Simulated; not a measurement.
# Ba2Eu2P2F2, r2SCAN: a self-consistent calculation at fixed positions

Program: an electronic-structure code (development build), plane waves with its own PAW datasets. The cell is a known structure type with other elements put in, at an estimated volume. It was generated, and needn't be a real material.

## Input

Lengths are in Å, energies in eV and positions fractional. Keys for the starting density, mixing and convergence are left out.

```yaml
crystal:
  lattice:
    - [4.57788559, 0.0, 0.0]
    - [0.0, 4.57788559, 0.0]
    - [0.0, 0.0, 10.41048479]
  atoms:
    - { symbol: Ba, position: [0.25, 0.25, 0.33343] }
    - { symbol: Ba, position: [0.75, 0.75, 0.66657] }
    - { symbol: Eu, position: [0.25, 0.75, 0.0] }
    - { symbol: Eu, position: [0.75, 0.25, 0.0] }
    - { symbol: P, position: [0.75, 0.75, 0.1444] }
    - { symbol: P, position: [0.25, 0.25, 0.8556] }
    - { symbol: F, position: [0.25, 0.75, 0.5] }
    - { symbol: F, position: [0.75, 0.25, 0.5] }
kpoints:
  mp_grid: { grid: [4, 4, 2], shift: [0.0, 0.0, 0.0] }
magnetization:
  spin_polarized: false
scf:
  occupations: { method: fermi_dirac }
hamiltonian:
  pseudopotentials: { kind: paw }
  xc: r2scan
basis:
  ecutwfc: 500
```

## Result

- Free energy: -32624.0468 eV per cell, -4078.0058 eV per atom (its zero depends on the PAW datasets)
- Energy extrapolated to zero smearing: -32623.8882 eV per cell
- Valence electrons: 78
- k-points at the start of the run: 20 (the crystal's symmetry wasn't imposed)
- Spin: not polarised

Electrons near each atom are the smooth valence density's integral over a sphere (radii in Å: Ba 1.40, Eu 1.40, P 1.39, F 0.96). The spheres may overlap, only waves up to 11 Å⁻¹ are summed, and the values aren't ionic charges.

| Atom | Electrons |
|---|---|
| Ba 1 | 7.27 |
| Ba 2 | 7.27 |
| Eu 3 | 14.97 |
| Eu 4 | 14.97 |
| P 5 | 4.65 |
| P 6 | 4.65 |
| F 7 | 6.69 |
| F 8 | 6.69 |

Long-wave Fourier components of the smooth valence density, as its integral over the cell times exp(-iG·r), in electrons:

| h k l | d, Å | Re | Im |
|---|---|---|---|
| 0 0 1 | 10.411 | 15.1 | 0.00 |
| 0 0 2 | 5.205 | 32.1 | 0.00 |
| 0 1 1 | 4.191 | -4.36 | 0.00 |
| 0 1 -1 | 4.191 | 4.35 | 0.00 |
| 1 0 1 | 4.191 | -4.37 | 0.00 |
| 1 0 -1 | 4.191 | 4.37 | 0.00 |
| 0 0 3 | 3.470 | 13.8 | 0.00 |
| 0 1 2 | 3.438 | 12.1 | 0.00 |
| 0 1 -2 | 3.438 | -12.1 | 0.00 |
| 1 0 2 | 3.438 | 12.1 | 0.00 |
| 1 0 -2 | 3.438 | -12.1 | 0.00 |
| 1 1 0 | 3.237 | 19.9 | 0.00 |
| 1 -1 0 | 3.237 | -19.9 | 0.00 |
| 1 1 1 | 3.091 | 9.57 | 0.00 |

This state isn't known to be the ground state.
